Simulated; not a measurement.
# F12Al2Bi2, a composed functional: a self-consistent calculation at fixed positions

Program: an electronic-structure code (development build), plane waves with its own PAW datasets. The cell is a slab in vacuum. It was generated, and needn't be a real material.

## Input

Lengths are in Å, energies in eV and positions fractional. Keys for the starting density, mixing and convergence are left out.

```yaml
crystal:
  lattice:
    - [5.921636, 0.0, 0.0]
    - [-1.821837, -7.568049, 0.0]
    - [0.0, 0.0, 22.47273508]
  atoms:
    - { symbol: F, position: [0.618225, 0.101964, 0.62176389] }
    - { symbol: F, position: [0.037962, 0.569325, 0.5603338] }
    - { symbol: Al, position: [0.582581, 0.02621, 0.54408188] }
    - { symbol: Al, position: [0.266822, 0.837421, 0.37823612] }
    - { symbol: Bi, position: [0.438809, 0.270626, 0.41323602] }
    - { symbol: Bi, position: [0.413166, 0.591008, 0.51648287] }
    - { symbol: F, position: [0.136587, 0.187055, 0.60207727] }
    - { symbol: F, position: [0.540834, 0.483978, 0.58136691] }
    - { symbol: F, position: [0.304389, 0.934414, 0.5243738] }
    - { symbol: F, position: [0.564466, 0.917941, 0.40203475] }
    - { symbol: F, position: [0.718891, 0.211361, 0.50687977] }
    - { symbol: F, position: [0.145902, 0.673787, 0.42415527] }
    - { symbol: F, position: [0.725996, 0.83917, 0.53371782] }
    - { symbol: F, position: [0.122612, 0.014353, 0.39819292] }
    - { symbol: F, position: [0.663798, 0.542473, 0.44925672] }
    - { symbol: F, position: [0.210688, 0.326725, 0.48025935] }
kpoints:
  mp_grid: { grid: [3, 3, 1], shift: [0.5, 0.0, 0.0] }
magnetization:
  spin_polarized: false
scf:
  occupations: { method: fermi_dirac }
  lower_state_search: "off"
hamiltonian:
  pseudopotentials: { kind: paw }
  xc: { exchange: r2scan, correlation: pbe }
efield:
  axis: 3
  dipole_correction: true
basis:
  ecutwfc: 500
```

## Result

- Free energy: -35614.8350 eV per cell, -2225.9272 eV per atom (its zero depends on the PAW datasets)
- Energy extrapolated to zero smearing: -35614.5778 eV per cell
- Valence electrons: 120
- k-points at the start of the run: 5
- Spin: not polarised

Electrons near each atom are the smooth valence density's integral over a sphere (radii in Å: F 0.96, Al 1.40, Bi 1.40). The spheres may overlap, only waves up to 11 Å⁻¹ are summed, and the values aren't ionic charges.

| Atom | Electrons |
|---|---|
| F 1 | 6.66 |
| F 2 | 6.56 |
| Al 3 | 4.09 |
| Al 4 | 3.46 |
| Bi 5 | 12.44 |
| Bi 6 | 12.74 |
| F 7 | 6.39 |
| F 8 | 6.74 |
| F 9 | 6.78 |
| F 10 | 6.73 |
| F 11 | 6.75 |
| F 12 | 6.79 |
| F 13 | 6.74 |
| F 14 | 6.74 |
| F 15 | 6.70 |
| F 16 | 6.70 |

Long-wave Fourier components of the smooth valence density, as its integral over the cell times exp(-iG·r), in electrons:

| h k l | d, Å | Re | Im |
|---|---|---|---|
| 0 0 1 | 22.473 | -107 | -3.56 |
| 0 0 2 | 11.236 | 73.6 | 5.29 |
| 0 1 0 | 7.568 | -3.00 | -5.93 |
| 0 0 3 | 7.491 | -33.1 | -4.35 |
| 0 1 1 | 7.172 | 8.46 | 1.16 |
| 0 1 -1 | 7.172 | 2.84 | 6.20 |
| 0 1 2 | 6.277 | -14.4 | 6.03 |
| 0 1 -2 | 6.277 | -9.02 | -2.21 |
| 1 0 0 | 5.757 | -26.6 | -12.9 |
| 0 0 4 | 5.618 | -0.41 | 0.86 |
| 1 0 1 | 5.577 | 17.1 | 13.3 |
| 1 0 -1 | 5.577 | 30.5 | 9.36 |
| 0 1 3 | 5.324 | 15.4 | -11.9 |
| 0 1 -3 | 5.324 | 18.0 | -3.79 |

This state isn't known to be the ground state.
